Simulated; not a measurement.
# Ge4N4P2, Hartree-Fock: a self-consistent calculation at fixed positions

Program: an electronic-structure code (development build), plane waves with its own PAW datasets. The cell is a known structure type with other elements put in, then strained and with its atoms displaced. It was generated, and needn't be a real material.

## Input

Lengths are in Å, energies in eV and positions fractional. Keys for the starting density, mixing and convergence are left out.

```yaml
crystal:
  lattice:
    - [5.11098, 3.090304, -0.108551]
    - [5.055542, -3.000498, -0.046245]
    - [0.084865, 0.055335, -5.44272]
  atoms:
    - { symbol: Ge, position: [0.327137, 0.020878, 0.633884] }
    - { symbol: Ge, position: [0.67594, 0.985942, 0.137164] }
    - { symbol: Ge, position: [0.97035, 0.682612, 0.651328] }
    - { symbol: Ge, position: [0.029421, 0.318501, 0.147493] }
    - { symbol: "N", position: [0.342375, 0.051919, 0.299788] }
    - { symbol: "N", position: [0.672169, 0.936558, 0.803465] }
    - { symbol: "N", position: [0.94096, 0.657026, 0.305153] }
    - { symbol: "N", position: [0.056331, 0.33694, 0.800183] }
    - { symbol: P, position: [0.263224, 0.731683, 0.770131] }
    - { symbol: P, position: [0.744334, 0.243399, 0.25866] }
kpoints:
  mp_grid: { grid: [2, 2, 2], shift: [0, 0, 0] }
magnetization:
  spin_polarized: false
scf:
  occupations: { method: gaussian, width: 0.0123 }
hamiltonian:
  pseudopotentials: { kind: paw }
  xc: hf
basis:
  ecutwfc: 420
```

## Result

The hybrid ran on the mesh above. Its free energy and density were then corrected to a 4×4×4 mesh, by adding the change that a PBE run showed between the two meshes.

- Free energy: -20009.1804 eV per cell, -2000.9180 eV per atom (its zero depends on the PAW datasets)
- Valence electrons: 86
- k-points at the start of the run: 8
- Spin: not polarised

Electrons near each atom are the smooth valence density's integral over a sphere (radii in Å: Ge 1.40, N 1.02, P 1.39). The spheres may overlap, only waves up to 11 Å⁻¹ are summed, and the values aren't ionic charges.

| Atom | Electrons |
|---|---|
| Ge 1 | 13.62 |
| Ge 2 | 13.86 |
| Ge 3 | 13.78 |
| Ge 4 | 13.65 |
| N 5 | 5.04 |
| N 6 | 5.05 |
| N 7 | 4.95 |
| N 8 | 4.97 |
| P 9 | 4.72 |
| P 10 | 5.48 |

Long-wave Fourier components of the smooth valence density, as its integral over the cell times exp(-iG·r), in electrons:

| h k l | d, Å | Re | Im |
|---|---|---|---|
| 0 0 1 | 5.440 | 0.25 | -0.56 |
| 1 0 0 | 5.264 | 15.9 | 0.89 |
| 0 1 0 | 5.183 | 17.0 | -0.68 |
| 1 1 0 | 5.081 | -33.6 | 0.73 |
| 1 0 1 | 3.847 | 12.5 | 11.4 |
| 1 1 1 | 3.771 | -0.12 | 0.77 |
| 0 1 -1 | 3.755 | 14.7 | -10.1 |
| 0 1 1 | 3.750 | -15.4 | -11.3 |
| 1 0 -1 | 3.722 | -12.0 | 10.5 |
| 1 1 -1 | 3.658 | 1.35 | 2.02 |
| 1 -1 0 | 3.045 | -18.1 | 0.43 |
| 2 1 0 | 2.982 | -30.8 | 0.60 |
| 1 2 0 | 2.938 | -28.6 | 0.15 |
| 0 0 2 | 2.720 | -21.4 | -26.6 |

This state isn't known to be the ground state.
